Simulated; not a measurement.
# O2S2Pt2Cu2, r2SCAN with spin-orbit coupling: a self-consistent calculation at fixed positions

Program: an electronic-structure code (development build), plane waves with its own PAW datasets. The cell is a known structure type with other elements put in, at an estimated volume. It was generated, and needn't be a real material.

## Input

Lengths are in Å, energies in eV and positions fractional. Keys for the starting density, mixing and convergence are left out.

```yaml
crystal:
  lattice:
    - [3.660248, 0.0, 0.0]
    - [0.0, 3.660248, 0.0]
    - [0.0, 0.0, 7.83677]
  atoms:
    - { symbol: O, position: [0.75, 0.25, 0.0] }
    - { symbol: O, position: [0.25, 0.75, 0.0] }
    - { symbol: S, position: [0.25, 0.25, 0.6678] }
    - { symbol: S, position: [0.75, 0.75, 0.3322] }
    - { symbol: Pt, position: [0.25, 0.25, 0.14671] }
    - { symbol: Pt, position: [0.75, 0.75, 0.85329] }
    - { symbol: Cu, position: [0.75, 0.25, 0.5], spin: 1, spin_axis: [0.0, 0.0, 1.0] }
    - { symbol: Cu, position: [0.25, 0.75, 0.5], spin: 1, spin_axis: [0.0, 0.0, 1.0] }
kpoints:
  mp_grid: { grid: [5, 5, 3], shift: [0.0, 0.0, 0.0] }
magnetization:
  noncollinear: true
  spin_orbit: true
scf:
  occupations: { method: fermi_dirac }
hamiltonian:
  pseudopotentials: { kind: paw_fr }
  xc: r2scan
basis:
  ecutwfc: 500
```

## Result

- Free energy: -41223.6727 eV per cell, -5152.9591 eV per atom (its zero depends on the PAW datasets)
- Energy extrapolated to zero smearing: -41223.5771 eV per cell
- Valence electrons: 98
- k-points at the start of the run: 12
- Spin: spinor wavefunctions, with every site's spin moment under 0.01 μB

Electrons near each atom are the smooth valence density's integral over a sphere (radii in Å: O 0.95, S 1.32, Pt 1.40, Cu 1.40). The spheres may overlap, only waves up to 11 Å⁻¹ are summed, and the values aren't ionic charges.

| Atom | Electrons |
|---|---|
| O 1 | 5.58 |
| O 2 | 5.58 |
| S 3 | 5.57 |
| S 4 | 5.57 |
| Pt 5 | 16.77 |
| Pt 6 | 16.77 |
| Cu 7 | 19.17 |
| Cu 8 | 19.17 |

Long-wave Fourier components of the smooth valence density, as its integral over the cell times exp(-iG·r), in electrons:

| h k l | d, Å | Re | Im |
|---|---|---|---|
| 0 0 1 | 7.837 | -10.0 | 0.00 |
| 0 0 2 | 3.918 | 31.2 | 0.00 |
| 0 1 1 | 3.316 | -13.4 | 0.00 |
| 0 1 -1 | 3.316 | 13.4 | 0.00 |
| 1 0 1 | 3.316 | -13.4 | 0.00 |
| 1 0 -1 | 3.316 | 13.4 | 0.00 |
| 0 1 2 | 2.675 | -22.1 | 0.00 |
| 0 1 -2 | 2.675 | 22.1 | 0.00 |
| 1 0 2 | 2.675 | -22.1 | 0.00 |
| 1 0 -2 | 2.675 | 22.1 | 0.00 |
| 0 0 3 | 2.612 | -32.8 | 0.00 |
| 1 1 0 | 2.588 | 12.4 | 0.00 |
| 1 -1 0 | 2.588 | -12.4 | 0.00 |
| 1 1 1 | 2.458 | -27.7 | 0.00 |

This state isn't known to be the ground state.
